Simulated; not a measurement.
# NbPd3, a composed functional +U: a self-consistent calculation at fixed positions

Program: an electronic-structure code (development build), plane waves with its own PAW datasets. The cell is strained, with displaced atoms. It was generated, and needn't be a real material.

## Input

Lengths are in Å, energies in eV and positions fractional. Keys for the starting density, mixing and convergence are left out.

```yaml
crystal:
  lattice:
    - [-0.003599, 3.937617, 0.006966]
    - [3.929569, -0.003599, -0.023393]
    - [1.987043, 1.959844, -4.043821]
  atoms:
    - { symbol: Nb, position: [9.0e-05, 0.019126, 0.96969] }
    - { symbol: Pd, position: [0.706737, 0.253009, 0.536696] }
    - { symbol: Pd, position: [0.255178, 0.7443, 0.485618] }
    - { symbol: Pd, position: [0.448207, 0.56027, 0.980686] }
kpoints:
  mp_grid: { grid: [5, 5, 5], shift: [0.5, 0.0, 0.5] }
magnetization:
  spin_polarized: false
scf:
  occupations: { method: fermi_dirac, width: 0.0215 }
  lower_state_search: "off"
hamiltonian:
  pseudopotentials: { kind: paw }
  xc: { exchange: r2scan, correlation: pbe }
  hubbard:
    projectors: all-electron-ortho-atomic
    sites: [{ species: Nb, l: d, u: 2.48, j: 0.66 }]
basis:
  ecutwfc: 500
```

## Result

- Free energy: -25517.9449 eV per cell, -6379.4862 eV per atom (its zero depends on the PAW datasets)
- Energy extrapolated to zero smearing: -25517.9440 eV per cell
- Valence electrons: 67
- k-points at the start of the run: 63
- Spin: not polarised

Electrons near each atom are the smooth valence density's integral over a sphere (radii in Å: Nb 1.40, Pd 1.40). The spheres may overlap, only waves up to 11 Å⁻¹ are summed, and the values aren't ionic charges.

| Atom | Electrons |
|---|---|
| Nb 1 | 11.26 |
| Pd 2 | 17.55 |
| Pd 3 | 17.51 |
| Pd 4 | 17.58 |

Eigenvalues of the Hubbard occupation matrices (for one spin):

- Nb 1 4d: 0.36 0.41 0.42 0.48 0.52

Long-wave Fourier components of the smooth valence density, as its integral over the cell times exp(-iG·r), in electrons:

| h k l | d, Å | Re | Im |
|---|---|---|---|
| 0 0 1 | 4.035 | -5.15 | 5.31 |
| 0 1 1 | 3.550 | 0.10 | 3.62 |
| 1 0 0 | 3.544 | -8.47 | -4.71 |
| 1 0 1 | 3.534 | -4.29 | -4.19 |
| 0 1 0 | 3.516 | -5.04 | 3.90 |
| 1 -1 0 | 2.784 | -6.99 | 5.44 |
| 1 1 1 | 2.779 | -4.82 | -0.10 |
| 1 -1 -1 | 2.303 | 28.7 | 7.65 |
| 1 1 2 | 2.295 | 30.8 | 2.66 |
| 1 1 0 | 2.282 | 30.8 | 1.23 |
| 1 -1 1 | 2.280 | 28.0 | 8.62 |
| 0 1 2 | 2.232 | -10.1 | 3.19 |
| 1 0 -1 | 2.225 | 1.15 | -1.65 |
| 1 0 2 | 2.218 | -0.21 | -3.05 |

This state isn't known to be the ground state.
